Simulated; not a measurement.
# Si2S2Zr, r2SCAN: a self-consistent calculation at fixed positions

Program: an electronic-structure code (development build), plane waves with its own PAW datasets. The cell is a crystal's, with a point defect. It was generated, and needn't be a real material.

## Input

Lengths are in Å, energies in eV and positions fractional. Keys for the starting density, mixing and convergence are left out.

```yaml
crystal:
  lattice:
    - [3.502382, -0.004426, 0.010941]
    - [-0.004426, 3.45538, -0.003332]
    - [0.024871, -0.007573, 7.84439]
  atoms:
    - { symbol: Si, position: [0.023404, 0.016564, 0.996747] }
    - { symbol: Si, position: [0.512986, 0.440739, 0.011023] }
    - { symbol: S, position: [0.978377, 0.491819, 0.582917] }
    - { symbol: S, position: [0.523627, 0.031145, 0.421196] }
    - { symbol: Zr, position: [0.516845, 0.93663, 0.74052] }
kpoints:
  mp_grid: { grid: [5, 5, 3], shift: [0.0, 0.5, 0.0] }
magnetization:
  spin_polarized: false
scf:
  occupations: { method: gaussian, width: 0.1086 }
  lower_state_search: "off"
hamiltonian:
  pseudopotentials: { kind: paw }
  xc: r2scan
basis:
  ecutwfc: 500
```

## Result

- Free energy: -7284.6875 eV per cell, -1456.9375 eV per atom (its zero depends on the PAW datasets)
- Energy extrapolated to zero smearing: -7284.6726 eV per cell
- Valence electrons: 32
- k-points at the start of the run: 38
- Spin: not polarised

Electrons near each atom are the smooth valence density's integral over a sphere (radii in Å: Si 1.40, S 1.32, Zr 1.40). The spheres may overlap, only waves up to 11 Å⁻¹ are summed, and the values aren't ionic charges.

| Atom | Electrons |
|---|---|
| Si 1 | 3.60 |
| Si 2 | 3.58 |
| S 3 | 5.32 |
| S 4 | 5.11 |
| Zr 5 | 10.22 |

Long-wave Fourier components of the smooth valence density, as its integral over the cell times exp(-iG·r), in electrons:

| h k l | d, Å | Re | Im |
|---|---|---|---|
| 0 0 1 | 7.844 | -3.29 | 10.5 |
| 0 0 2 | 3.922 | -0.07 | -0.99 |
| 1 0 0 | 3.502 | -6.90 | 1.55 |
| 0 1 0 | 3.455 | 6.35 | 1.12 |
| 1 0 1 | 3.206 | -0.29 | -4.29 |
| 1 0 -1 | 3.191 | 1.03 | 2.60 |
| 0 1 -1 | 3.164 | 2.41 | -3.42 |
| 0 1 1 | 3.160 | -2.90 | 2.97 |
| 1 0 2 | 2.621 | 4.78 | -2.92 |
| 0 0 3 | 2.615 | 2.07 | -4.65 |
| 1 0 -2 | 2.604 | 4.55 | 2.22 |
| 0 1 -2 | 2.595 | -4.69 | -5.27 |
| 0 1 2 | 2.590 | -3.86 | 0.33 |
| 1 -1 0 | 2.463 | -6.49 | 1.77 |

This state isn't known to be the ground state.
